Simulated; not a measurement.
# K4Zn2Cl8, a composed functional: a self-consistent calculation at fixed positions

Program: an electronic-structure code (development build), plane waves with its own PAW datasets. The cell is a known structure type with other elements put in, then strained and with its atoms displaced. It was generated, and needn't be a real material.

## Input

Lengths are in Å, energies in eV and positions fractional. Keys for the starting density, mixing and convergence are left out.

```yaml
crystal:
  lattice:
    - [6.829631, 0.075184, -0.041058]
    - [0.077365, 6.877359, -0.159242]
    - [-2.788581, -0.21389, 8.221863]
  atoms:
    - { symbol: K, position: [0.777373, 0.241569, 0.568544] }
    - { symbol: K, position: [0.230268, 0.744218, 0.427549] }
    - { symbol: K, position: [0.714409, 0.246815, 0.050245] }
    - { symbol: K, position: [0.286234, 0.740379, 0.945616] }
    - { symbol: Zn, position: [0.267321, 0.251707, 0.201582] }
    - { symbol: Zn, position: [0.722299, 0.75969, 0.797588] }
    - { symbol: Cl, position: [0.100161, 0.262739, 0.930502] }
    - { symbol: Cl, position: [0.896471, 0.777133, 0.073005] }
    - { symbol: Cl, position: [0.072442, 0.260066, 0.366356] }
    - { symbol: Cl, position: [0.921334, 0.767874, 0.629691] }
    - { symbol: Cl, position: [0.494282, 0.996606, 0.259791] }
    - { symbol: Cl, position: [0.501919, 0.494001, 0.738148] }
    - { symbol: Cl, position: [0.51403, 0.510503, 0.269515] }
    - { symbol: Cl, position: [0.487376, 0.001678, 0.7284] }
kpoints:
  mp_grid: { grid: [3, 3, 3], shift: [0.5, 0.0, 0.5] }
magnetization:
  spin_polarized: false
scf:
  occupations: { method: fermi_dirac }
  lower_state_search: "off"
hamiltonian:
  pseudopotentials: { kind: paw }
  xc: { exchange: pbe, correlation: pbe }
basis:
  ecutwfc: 420
```

## Result

- Free energy: -21448.1692 eV per cell, -1532.0121 eV per atom (its zero depends on the PAW datasets)
- Energy extrapolated to zero smearing: -21448.1692 eV per cell
- Valence electrons: 116
- k-points at the start of the run: 14
- Spin: not polarised

Electrons near each atom are the smooth valence density's integral over a sphere (radii in Å: K 1.40, Zn 1.40, Cl 1.28). The spheres may overlap, only waves up to 11 Å⁻¹ are summed, and the values aren't ionic charges.

| Atom | Electrons |
|---|---|
| K 1 | 7.81 |
| K 2 | 7.82 |
| K 3 | 7.83 |
| K 4 | 7.83 |
| Zn 5 | 11.43 |
| Zn 6 | 11.43 |
| Cl 7 | 6.24 |
| Cl 8 | 6.23 |
| Cl 9 | 6.25 |
| Cl 10 | 6.24 |
| Cl 11 | 6.26 |
| Cl 12 | 6.25 |
| Cl 13 | 6.24 |
| Cl 14 | 6.26 |

Long-wave Fourier components of the smooth valence density, as its integral over the cell times exp(-iG·r), in electrons:

| h k l | d, Å | Re | Im |
|---|---|---|---|
| 0 0 1 | 8.198 | 7.73 | -0.23 |
| 0 1 0 | 6.871 | 1.23 | 0.14 |
| 1 0 0 | 6.455 | -8.01 | 0.09 |
| 1 0 -1 | 6.138 | 19.8 | 0.62 |
| 0 1 -1 | 5.388 | 21.1 | -1.14 |
| 0 1 1 | 5.152 | -20.8 | 0.55 |
| 1 1 0 | 4.719 | -3.96 | 0.49 |
| 1 -1 0 | 4.689 | 5.18 | 3.33 |
| 1 1 -1 | 4.671 | -7.39 | 0.39 |
| 1 -1 -1 | 4.489 | 9.14 | 0.62 |
| 1 0 1 | 4.419 | -22.1 | -0.87 |
| 1 0 -2 | 4.122 | 9.39 | 0.92 |
| 0 0 2 | 4.099 | -11.8 | -0.04 |
| 1 -1 1 | 3.751 | 5.95 | 0.75 |

This state isn't known to be the ground state.
